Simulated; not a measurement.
# O8Tb2Te2, PBE: a self-consistent calculation at fixed positions

Program: an electronic-structure code (development build), plane waves with its own PAW datasets. The cell is a known structure type with other elements put in, at an estimated volume. It was generated, and needn't be a real material.

## Input

Lengths are in Å, energies in eV and positions fractional. Keys for the starting density, mixing and convergence are left out.

```yaml
crystal:
  lattice:
    - [0.0, 5.164553, 3.278612]
    - [0.0, -5.164553, 3.278612]
    - [5.22887, 0.0, -3.278612]
  atoms:
    - { symbol: O, position: [0.51, 0.332, 0.18] }
    - { symbol: O, position: [0.152, 0.33, 0.82] }
    - { symbol: O, position: [0.67, 0.848, 0.18] }
    - { symbol: O, position: [0.668, 0.49, 0.82] }
    - { symbol: O, position: [0.24, 0.918, 0.32] }
    - { symbol: O, position: [0.598, 0.92, 0.68] }
    - { symbol: O, position: [0.08, 0.402, 0.32] }
    - { symbol: O, position: [0.082, 0.76, 0.68] }
    - { symbol: Tb, position: [0.0, 0.0, 0.0] }
    - { symbol: Tb, position: [0.75, 0.25, 0.5] }
    - { symbol: Te, position: [0.5, 0.5, 0.0] }
    - { symbol: Te, position: [0.25, 0.75, 0.5] }
kpoints:
  mp_grid: { grid: [4, 4, 4], shift: [0.0, 0.0, 0.0] }
magnetization:
  spin_polarized: false
scf:
  occupations: { method: fermi_dirac, width: 0.0197 }
  lower_state_search: "off"
hamiltonian:
  pseudopotentials: { kind: paw }
  xc: pbe
basis:
  ecutwfc: 420
```

## Result

- Free energy: -38373.0168 eV per cell, -3197.7514 eV per atom (its zero depends on the PAW datasets)
- Energy extrapolated to zero smearing: -38372.9528 eV per cell
- Valence electrons: 118
- k-points at the start of the run: 18
- Spin: not polarised

Electrons near each atom are the smooth valence density's integral over a sphere (radii in Å: O 0.95, Tb 1.40, Te 1.40). The spheres may overlap, only waves up to 11 Å⁻¹ are summed, and the values aren't ionic charges.

| Atom | Electrons |
|---|---|
| O 1 | 5.87 |
| O 2 | 5.87 |
| O 3 | 5.87 |
| O 4 | 5.87 |
| O 5 | 5.87 |
| O 6 | 5.87 |
| O 7 | 5.87 |
| O 8 | 5.87 |
| Tb 9 | 16.85 |
| Tb 10 | 16.85 |
| Te 11 | 16.70 |
| Te 12 | 16.70 |

Long-wave Fourier components of the smooth valence density, as its integral over the cell times exp(-iG·r), in electrons:

| h k l | d, Å | Re | Im |
|---|---|---|---|
| 0 1 0 | 4.893 | 0.70 | -0.70 |
| 0 1 -1 | 4.893 | 0.70 | 0.70 |
| 1 0 0 | 4.893 | 0.70 | 0.70 |
| 1 0 -1 | 4.893 | 0.70 | -0.70 |
| 1 -1 1 | 3.674 | 55.3 | 0.00 |
| 1 -1 -1 | 3.674 | 55.3 | 0.00 |
| 0 1 1 | 2.950 | -4.78 | -4.78 |
| 0 1 -2 | 2.950 | -4.78 | 4.78 |
| 1 0 1 | 2.950 | -4.78 | 4.78 |
| 1 0 -2 | 2.950 | -4.78 | -4.78 |
| 1 -2 0 | 2.927 | -4.98 | 4.98 |
| 1 -2 1 | 2.927 | -4.98 | -4.98 |
| 2 -1 0 | 2.927 | -4.98 | 4.98 |
| 2 -1 -1 | 2.927 | -4.98 | -4.98 |

A later search on this cell and these settings reached a state 15 meV per atom lower, so the state above isn't the ground state.
